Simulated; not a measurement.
# YC2, BLYP: a self-consistent calculation at fixed positions

Program: an electronic-structure code (development build), plane waves with its own PAW datasets. The cell is a known structure type with other elements put in, then strained and with its atoms displaced. It was generated, and needn't be a real material.

## Input

Lengths are in Å, energies in eV and positions fractional. Keys for the starting density, mixing and convergence are left out.

```yaml
crystal:
  lattice:
    - [0.001356, 3.79451, -0.072811]
    - [3.871852, 0.001356, -0.052753]
    - [1.980668, 1.958751, -3.304221]
  atoms:
    - { symbol: "Y", position: [0.00546, 0.993277, 0.981059] }
    - { symbol: C, position: [0.411249, 0.396143, 0.205919] }
    - { symbol: C, position: [0.567716, 0.57201, 0.804938] }
kpoints:
  mp_grid: { grid: [6, 6, 6], shift: [0.5, 0.0, 0.5] }
magnetization:
  spin_polarized: false
scf:
  occupations: { method: gaussian, width: 0.0124 }
  lower_state_search: "off"
hamiltonian:
  pseudopotentials: { kind: paw }
  xc: blyp
basis:
  ecutwfc: 420
```

## Result

- Free energy: -4365.5796 eV per cell, -1455.1932 eV per atom (its zero depends on the PAW datasets)
- Energy extrapolated to zero smearing: -4365.5795 eV per cell
- Valence electrons: 19
- k-points at the start of the run: 108
- Spin: not polarised

Electrons near each atom are the smooth valence density's integral over a sphere (radii in Å: Y 1.40, C 1.06). The spheres may overlap, only waves up to 11 Å⁻¹ are summed, and the values aren't ionic charges.

| Atom | Electrons |
|---|---|
| Y 1 | 8.78 |
| C 2 | 4.14 |
| C 3 | 4.13 |

Long-wave Fourier components of the smooth valence density, as its integral over the cell times exp(-iG·r), in electrons:

| h k l | d, Å | Re | Im |
|---|---|---|---|
| 0 1 1 | 3.363 | 1.82 | 0.69 |
| 1 0 1 | 3.328 | 2.08 | 0.37 |
| 0 1 0 | 3.284 | 1.34 | -0.20 |
| 0 0 1 | 3.239 | 6.93 | 0.63 |
| 1 0 0 | 3.220 | 1.14 | -0.50 |
| 1 -1 0 | 2.709 | 8.94 | -0.50 |
| 1 1 1 | 2.709 | 8.79 | 1.15 |
| 1 1 2 | 2.127 | 3.32 | 0.80 |
| 1 -1 1 | 2.086 | 3.73 | 0.08 |
| 1 -1 -1 | 2.070 | 3.93 | -0.59 |
| 1 1 0 | 2.032 | 4.21 | 0.24 |
| 0 2 1 | 1.935 | 4.82 | 0.91 |
| 0 1 2 | 1.908 | 3.23 | 0.72 |
| 1 0 2 | 1.908 | 3.39 | 0.50 |

This state isn't known to be the ground state.
